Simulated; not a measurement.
# IAs4O6K, a composed functional: a self-consistent calculation at fixed positions

Program: an electronic-structure code (development build), plane waves with its own PAW datasets. The cell is disordered. It was generated, and needn't be a real material.

## Input

Lengths are in Å, energies in eV and positions fractional. Keys for the starting density, mixing and convergence are left out.

```yaml
crystal:
  lattice:
    - [6.295821, 0.198154, 0.400485]
    - [-0.488856, 6.40423, -0.589812]
    - [1.174749, -0.022011, 6.049314]
  atoms:
    - { symbol: I, position: [0.622425, 0.872216, 0.583943] }
    - { symbol: As, position: [0.301633, 0.304848, 0.196962] }
    - { symbol: As, position: [0.887518, 0.479808, 0.481447] }
    - { symbol: As, position: [0.160714, 0.700525, 0.739993] }
    - { symbol: As, position: [0.154982, 0.908939, 0.356989] }
    - { symbol: O, position: [0.660182, 0.510747, 0.876997] }
    - { symbol: O, position: [0.488952, 0.489095, 0.476468] }
    - { symbol: O, position: [0.506681, 0.261023, 0.720767] }
    - { symbol: O, position: [0.591294, 0.67081, 0.201535] }
    - { symbol: O, position: [0.33285, 0.64864, 0.04555] }
    - { symbol: O, position: [0.932047, 0.635599, 0.119428] }
    - { symbol: K, position: [0.826136, 0.102208, 0.054019] }
kpoints:
  mp_grid: { grid: [3, 3, 3], shift: [0.5, 0.5, 0.5] }
magnetization:
  spin_polarized: false
scf:
  occupations: { method: fermi_dirac, width: 0.0236 }
  lower_state_search: "off"
hamiltonian:
  pseudopotentials: { kind: paw }
  xc: { exchange: b88, correlation: pbe }
basis:
  ecutwfc: 420
```

## Result

- Free energy: -31932.4212 eV per cell, -2661.0351 eV per atom (its zero depends on the PAW datasets)
- Energy extrapolated to zero smearing: -31932.4106 eV per cell
- Valence electrons: 122
- k-points at the start of the run: 14
- Spin: not polarised

Electrons near each atom are the smooth valence density's integral over a sphere (radii in Å: I 1.40, As 1.40, O 0.95, K 1.40). The spheres may overlap, only waves up to 11 Å⁻¹ are summed, and the values aren't ionic charges.

| Atom | Electrons |
|---|---|
| I 1 | 14.90 |
| As 2 | 13.44 |
| As 3 | 13.49 |
| As 4 | 13.49 |
| As 5 | 13.52 |
| O 6 | 5.21 |
| O 7 | 5.26 |
| O 8 | 5.22 |
| O 9 | 5.20 |
| O 10 | 5.27 |
| O 11 | 5.28 |
| K 12 | 7.81 |

Long-wave Fourier components of the smooth valence density, as the integral over the cell of the density times exp(-iG·r), in electrons:

| h k l | d, Å | Re | Im |
|---|---|---|---|
| 0 1 0 | 6.410 | -15.7 | 19.9 |
| 1 0 0 | 6.106 | -3.25 | -4.30 |
| 0 0 1 | 5.934 | -14.8 | -8.42 |
| 1 0 1 | 4.909 | -11.3 | -12.6 |
| 0 1 -1 | 4.585 | 7.21 | -7.78 |
| 1 -1 0 | 4.475 | -1.19 | -9.26 |
| 1 1 0 | 4.369 | 2.37 | 4.46 |
| 0 1 1 | 4.156 | -13.0 | -9.83 |
| 1 -1 1 | 4.102 | 5.68 | -13.7 |
| 1 0 -1 | 3.808 | 9.33 | 1.42 |
| 1 1 1 | 3.721 | 0.86 | 15.3 |
| 1 1 -1 | 3.346 | 19.7 | 6.60 |
| 1 -1 -1 | 3.207 | 9.71 | 27.4 |
| 0 2 0 | 3.205 | -0.87 | 6.31 |

This state isn't known to be the ground state.
